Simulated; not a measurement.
# Na3SO4F, PBE: a self-consistent calculation at fixed positions

Program: an electronic-structure code (development build), plane waves with its own PAW datasets. The cell is strained, with displaced atoms. It was generated, and needn't be a real material.

## Input

Lengths are in Å, energies in eV and positions fractional. Keys for the starting density, mixing and convergence are left out.

```yaml
crystal:
  lattice:
    - [4.842286, 0.032598, -0.017768]
    - [-0.119522, 4.883406, -0.031086]
    - [-0.17091, -0.191056, 4.858898]
  atoms:
    - { symbol: Na, position: [0.501789, 0.482436, 0.000601] }
    - { symbol: Na, position: [0.001917, 0.512571, 0.490204] }
    - { symbol: Na, position: [0.512893, 0.022683, 0.508037] }
    - { symbol: S, position: [0.513524, 0.476423, 0.489935] }
    - { symbol: O, position: [0.318676, 0.305958, 0.326772] }
    - { symbol: O, position: [0.673853, 0.686584, 0.332995] }
    - { symbol: O, position: [0.328533, 0.68268, 0.694207] }
    - { symbol: O, position: [0.675254, 0.324929, 0.664852] }
    - { symbol: F, position: [0.988126, 0.018842, 0.003353] }
kpoints:
  mp_grid: { grid: [4, 4, 4], shift: [0.5, 0.0, 0.0] }
magnetization:
  spin_polarized: false
scf:
  occupations: { method: fermi_dirac }
  lower_state_search: "off"
hamiltonian:
  pseudopotentials: { kind: paw }
  xc: pbe
basis:
  ecutwfc: 420
```

## Result

- Free energy: -8435.6718 eV per cell, -937.2969 eV per atom (its zero depends on the PAW datasets)
- Energy extrapolated to zero smearing: -8435.6718 eV per cell
- Valence electrons: 64
- k-points at the start of the run: 32
- Spin: not polarised

Electrons near each atom are the smooth valence density's integral over a sphere (radii in Å: Na 1.40, S 1.32, O 0.95, F 0.96). The spheres may overlap, only waves up to 11 Å⁻¹ are summed, and the values aren't ionic charges.

| Atom | Electrons |
|---|---|
| Na 1 | 9.28 |
| Na 2 | 9.34 |
| Na 3 | 9.78 |
| S 4 | 10.25 |
| O 5 | 6.07 |
| O 6 | 5.95 |
| O 7 | 5.80 |
| O 8 | 6.20 |
| F 9 | 6.63 |

Long-wave Fourier components of the smooth valence density, as its integral over the cell times exp(-iG·r), in electrons:

| h k l | d, Å | Re | Im |
|---|---|---|---|
| 0 1 0 | 4.879 | -13.8 | -2.55 |
| 0 0 1 | 4.857 | -14.9 | -0.17 |
| 1 0 0 | 4.838 | -14.8 | 1.34 |
| 0 1 -1 | 3.523 | 6.11 | -0.25 |
| 1 0 -1 | 3.498 | 5.71 | 0.02 |
| 1 -1 0 | 3.469 | 5.52 | -1.27 |
| 1 1 0 | 3.402 | 5.12 | 2.13 |
| 0 1 1 | 3.366 | 4.68 | 0.11 |
| 1 0 1 | 3.361 | 5.79 | -2.02 |
| 1 1 -1 | 2.868 | 21.8 | -14.3 |
| 1 -1 1 | 2.828 | 20.5 | -10.3 |
| 1 -1 -1 | 2.818 | 21.1 | 14.7 |
| 1 1 1 | 2.712 | 21.5 | 11.0 |
| 0 2 0 | 2.440 | 13.5 | -2.00 |

This state isn't known to be the ground state.
